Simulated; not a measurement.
# Ga4Sc, ωPBEh: a self-consistent calculation at fixed positions

Program: an electronic-structure code (development build), plane waves with its own PAW datasets. The cell is a known structure type with other elements put in, at an estimated volume. It was generated, and needn't be a real material.

## Input

Lengths are in Å, energies in eV and positions fractional. Keys for the starting density, mixing and convergence are left out.

```yaml
crystal:
  lattice:
    - [0.0, 4.157482, 0.0]
    - [4.157482, 0.0, 0.0]
    - [2.078741, 2.078741, -5.508196]
  atoms:
    - { symbol: Ga, position: [0.381, 0.381, 0.238] }
    - { symbol: Ga, position: [0.619, 0.619, 0.762] }
    - { symbol: Sc, position: [0.0, 0.0, 0.0] }
    - { symbol: Ga, position: [0.75, 0.25, 0.5] }
    - { symbol: Ga, position: [0.25, 0.75, 0.5] }
kpoints:
  mp_grid: { grid: [3, 3, 2], shift: [0, 0, 0] }
magnetization:
  spin_polarized: false
scf:
  occupations: { method: fermi_dirac, width: 0.063 }
hamiltonian:
  pseudopotentials: { kind: paw }
  xc: wpbeh
basis:
  ecutwfc: 420
```

## Result

The hybrid ran on the mesh above. Its free energy and density were then corrected to a 5×5×3 mesh, by adding the change that a PBE run showed between the two meshes.

- Free energy: -17271.3742 eV per cell, -3454.2748 eV per atom (its zero depends on the PAW datasets)
- Valence electrons: 63
- k-points at the start of the run: 8
- Spin: not polarised

Electrons near each atom are the smooth valence density's integral over a sphere (radii in Å: Ga 1.40, Sc 1.40). The spheres may overlap, only waves up to 11 Å⁻¹ are summed, and the values aren't ionic charges.

| Atom | Electrons |
|---|---|
| Ga 1 | 12.28 |
| Ga 2 | 12.28 |
| Sc 3 | 9.20 |
| Ga 4 | 12.20 |
| Ga 5 | 12.20 |

Long-wave Fourier components of the smooth valence density, as its integral over the cell times exp(-iG·r), in electrons:

| h k l | d, Å | Re | Im |
|---|---|---|---|
| 0 0 1 | 5.508 | -12.3 | 0.00 |
| 0 1 0 | 3.890 | -7.62 | 0.00 |
| 0 1 1 | 3.890 | -7.62 | 0.00 |
| 1 0 0 | 3.890 | -7.62 | 0.00 |
| 1 0 1 | 3.890 | -7.62 | 0.00 |
| 1 1 1 | 2.940 | 6.05 | 0.00 |
| 1 -1 0 | 2.940 | 6.04 | 0.00 |
| 0 0 2 | 2.754 | 5.89 | 0.00 |
| 0 1 2 | 2.752 | 16.5 | 0.00 |
| 0 1 -1 | 2.752 | 16.5 | 0.00 |
| 1 0 2 | 2.752 | 16.5 | 0.00 |
| 1 0 -1 | 2.752 | 16.5 | 0.00 |
| 1 1 0 | 2.594 | 23.3 | 0.00 |
| 1 1 2 | 2.594 | 23.3 | 0.00 |

This state isn't known to be the ground state.
